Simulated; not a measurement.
# YPt2Si2, r2SCAN: a self-consistent calculation at fixed positions

Program: an electronic-structure code (development build), plane waves with its own PAW datasets. The cell is a known structure type with other elements put in, then strained and with its atoms displaced. It was generated, and needn't be a real material.

## Input

Lengths are in Å, energies in eV and positions fractional. Keys for the starting density, mixing and convergence are left out.

```yaml
crystal:
  lattice:
    - [-0.004452, 4.198359, -0.002473]
    - [4.198287, -0.004452, -0.007248]
    - [2.105564, 2.099904, -5.003943]
  atoms:
    - { symbol: "Y", position: [0.994084, 0.992463, 0.000222] }
    - { symbol: Pt, position: [0.760804, 0.249141, 0.493221] }
    - { symbol: Pt, position: [0.248921, 0.755759, 0.491281] }
    - { symbol: Si, position: [0.366598, 0.371934, 0.251448] }
    - { symbol: Si, position: [0.624572, 0.620225, 0.75262] }
kpoints:
  mp_grid: { grid: [5, 5, 4], shift: [0.0, 0.0, 0.0] }
magnetization:
  spin_polarized: false
scf:
  occupations: { method: gaussian, width: 0.0236 }
  lower_state_search: "off"
hamiltonian:
  pseudopotentials: { kind: paw }
  xc: r2scan
basis:
  ecutwfc: 500
```

## Result

- Free energy: -30216.7976 eV per cell, -6043.3595 eV per atom (its zero depends on the PAW datasets)
- Energy extrapolated to zero smearing: -30216.7971 eV per cell
- Valence electrons: 55
- k-points at the start of the run: 51
- Spin: not polarised

Electrons near each atom are the smooth valence density's integral over a sphere (radii in Å: Y 1.40, Pt 1.40, Si 1.40). The spheres may overlap, only waves up to 11 Å⁻¹ are summed, and the values aren't ionic charges.

| Atom | Electrons |
|---|---|
| Y 1 | 8.76 |
| Pt 2 | 17.28 |
| Pt 3 | 17.28 |
| Si 4 | 3.85 |
| Si 5 | 3.71 |

Long-wave Fourier components of the smooth valence density, as the integral over the cell of the density times exp(-iG·r), in electrons:

| h k l | d, Å | Re | Im |
|---|---|---|---|
| 0 0 1 | 4.999 | -21.6 | -1.47 |
| 0 1 1 | 3.876 | 3.65 | 0.26 |
| 1 0 1 | 3.873 | 2.81 | 0.18 |
| 1 0 0 | 3.869 | 5.09 | 0.15 |
| 0 1 0 | 3.866 | 4.57 | 0.25 |
| 1 -1 0 | 2.972 | -14.4 | 0.29 |
| 1 1 1 | 2.966 | -14.5 | 0.46 |
| 0 1 2 | 2.615 | 5.39 | 0.20 |
| 1 0 2 | 2.612 | 6.12 | 0.21 |
| 1 0 -1 | 2.609 | 4.65 | 0.26 |
| 0 1 -1 | 2.606 | 4.68 | 0.28 |
| 1 -1 -1 | 2.556 | 22.5 | -1.21 |
| 1 1 2 | 2.554 | 22.5 | 1.28 |
| 1 -1 1 | 2.553 | 22.5 | 0.56 |

This state isn't known to be the ground state.
